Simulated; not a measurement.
# MnAl15N16, PBEsol +U: a self-consistent calculation at fixed positions

Program: an electronic-structure code (development build), plane waves with its own PAW datasets. The cell is a slab in vacuum. It was generated, and needn't be a real material.

## Input

Lengths are in Å, energies in eV and positions fractional. Keys for the starting density, mixing and convergence are left out.

```yaml
crystal:
  lattice:
    - [12.40953908, 0.0, 0.0]
    - [-6.20476954, 10.74697609, 0.0]
    - [0.0, 0.0, 12.0]
  atoms:
    - { symbol: Mn, position: [0.0, 0.0, 0.5], spin: 4.0 }
    - { symbol: Al, position: [0.0, 0.25, 0.5] }
    - { symbol: Al, position: [0.0, 0.5, 0.5] }
    - { symbol: Al, position: [0.0, 0.75, 0.5] }
    - { symbol: Al, position: [0.25, 0.0, 0.5] }
    - { symbol: Al, position: [0.25, 0.25, 0.5] }
    - { symbol: Al, position: [0.25, 0.5, 0.5] }
    - { symbol: Al, position: [0.25, 0.75, 0.5] }
    - { symbol: Al, position: [0.5, 0.0, 0.5] }
    - { symbol: Al, position: [0.5, 0.25, 0.5] }
    - { symbol: Al, position: [0.5, 0.5, 0.5] }
    - { symbol: Al, position: [0.5, 0.75, 0.5] }
    - { symbol: Al, position: [0.75, 0.0, 0.5] }
    - { symbol: Al, position: [0.75, 0.25, 0.5] }
    - { symbol: Al, position: [0.75, 0.5, 0.5] }
    - { symbol: Al, position: [0.75, 0.75, 0.5] }
    - { symbol: "N", position: [0.082366999, 0.164733998, 0.5] }
    - { symbol: "N", position: [0.083333333, 0.416666667, 0.5] }
    - { symbol: "N", position: [0.083333333, 0.666666667, 0.5] }
    - { symbol: "N", position: [0.082366999, 0.917633001, 0.5] }
    - { symbol: "N", position: [0.333333333, 0.166666667, 0.5] }
    - { symbol: "N", position: [0.333333333, 0.416666667, 0.5] }
    - { symbol: "N", position: [0.333333333, 0.666666667, 0.5] }
    - { symbol: "N", position: [0.333333333, 0.916666667, 0.5] }
    - { symbol: "N", position: [0.583333333, 0.166666667, 0.5] }
    - { symbol: "N", position: [0.583333333, 0.416666667, 0.5] }
    - { symbol: "N", position: [0.583333333, 0.666666667, 0.5] }
    - { symbol: "N", position: [0.583333333, 0.916666667, 0.5] }
    - { symbol: "N", position: [0.833333333, 0.166666667, 0.5] }
    - { symbol: "N", position: [0.833333333, 0.416666667, 0.5] }
    - { symbol: "N", position: [0.833333333, 0.666666667, 0.5] }
    - { symbol: "N", position: [0.835266002, 0.917633001, 0.5] }
kpoints:
  mp_grid: { grid: [2, 2, 1], shift: [0.0, 0.0, 0.0] }
magnetization:
  spin_polarized: true
scf:
  occupations: { method: fermi_dirac }
hamiltonian:
  pseudopotentials: { kind: paw }
  xc: pbesol
  hubbard:
    projectors: all-electron-ortho-atomic
    sites: [{ species: Mn, l: d, u_eff: 6.08 }]
basis:
  ecutwfc: 420
```

## Result

- Free energy: -17813.5712 eV per cell, -556.6741 eV per atom (its zero depends on the PAW datasets)
- Energy extrapolated to zero smearing: -17813.5635 eV per cell
- Valence electrons: 140
- k-points at the start of the run: 4 (the crystal's symmetry wasn't imposed)
- Spin: collinear
- Total spin moment of the cell: about 4.0 μB

Electrons near each atom are the smooth valence density's integral over a sphere (radii in Å: Mn 1.40, Al 1.40, N 1.02). The spheres may overlap, only waves up to 11 Å⁻¹ are summed, and the values aren't ionic charges. The spin moments are the program's own, from other spheres that don't overlap.

| Atom | Electrons | Spin moment, μB |
|---|---|---|
| Mn 1 | 15.62 | 3.05 |
| Al 2 | 3.46 | 0.00 |
| Al 3 | 3.50 | 0.00 |
| Al 4 | 3.48 | 0.01 |
| Al 5 | 3.46 | 0.00 |
| Al 6 | 3.46 | 0.00 |
| Al 7 | 3.50 | 0.00 |
| Al 8 | 3.50 | 0.00 |
| Al 9 | 3.49 | 0.00 |
| Al 10 | 3.50 | 0.00 |
| Al 11 | 3.50 | 0.00 |
| Al 12 | 3.50 | 0.00 |
| Al 13 | 3.46 | 0.00 |
| Al 14 | 3.50 | 0.00 |
| Al 15 | 3.50 | 0.00 |
| Al 16 | 3.48 | 0.01 |
| N 17 | 5.16 | -0.02 |
| N 18 | 5.12 | 0.00 |
| N 19 | 5.12 | 0.00 |
| N 20 | 5.14 | -0.07 |
| N 21 | 5.12 | 0.00 |
| N 22 | 5.12 | 0.00 |
| N 23 | 5.12 | 0.00 |
| N 24 | 5.12 | -0.01 |
| N 25 | 5.12 | 0.00 |
| N 26 | 5.12 | 0.00 |
| N 27 | 5.12 | 0.00 |
| N 28 | 5.12 | -0.01 |
| N 29 | 5.12 | 0.00 |
| N 30 | 5.12 | 0.00 |
| N 31 | 5.12 | 0.00 |
| N 32 | 5.14 | -0.07 |

Eigenvalues of the Hubbard occupation matrices (spin up; spin down):

- Mn 1 3d: 0.56 0.96 0.97 0.99 0.99; 0.05 0.09 0.09 0.21 0.22

Long-wave Fourier components of the smooth valence density, as its integral over the cell times exp(-iG·r), in electrons:

| h k l | d, Å | Re | Im |
|---|---|---|---|
| 0 0 1 | 12.000 | -134 | 0.00 |
| 1 0 0 | 10.747 | 11.9 | 0.02 |
| 1 -1 0 | 10.747 | 11.9 | -0.02 |
| 0 1 0 | 10.747 | 11.9 | -0.03 |
| 1 0 1 | 8.006 | -11.8 | -0.02 |
| 1 0 -1 | 8.006 | -11.8 | -0.02 |
| 1 -1 1 | 8.006 | -11.8 | 0.02 |
| 1 -1 -1 | 8.006 | -11.8 | 0.02 |
| 0 1 1 | 8.006 | -11.7 | 0.03 |
| 0 1 -1 | 8.006 | -11.7 | 0.03 |
| 2 -1 0 | 6.205 | 11.7 | 0.00 |
| 1 1 0 | 6.205 | 11.6 | 0.00 |
| 1 -2 0 | 6.205 | 11.6 | 0.00 |
| 0 0 2 | 6.000 | 117 | 0.00 |

This state isn't known to be the ground state.
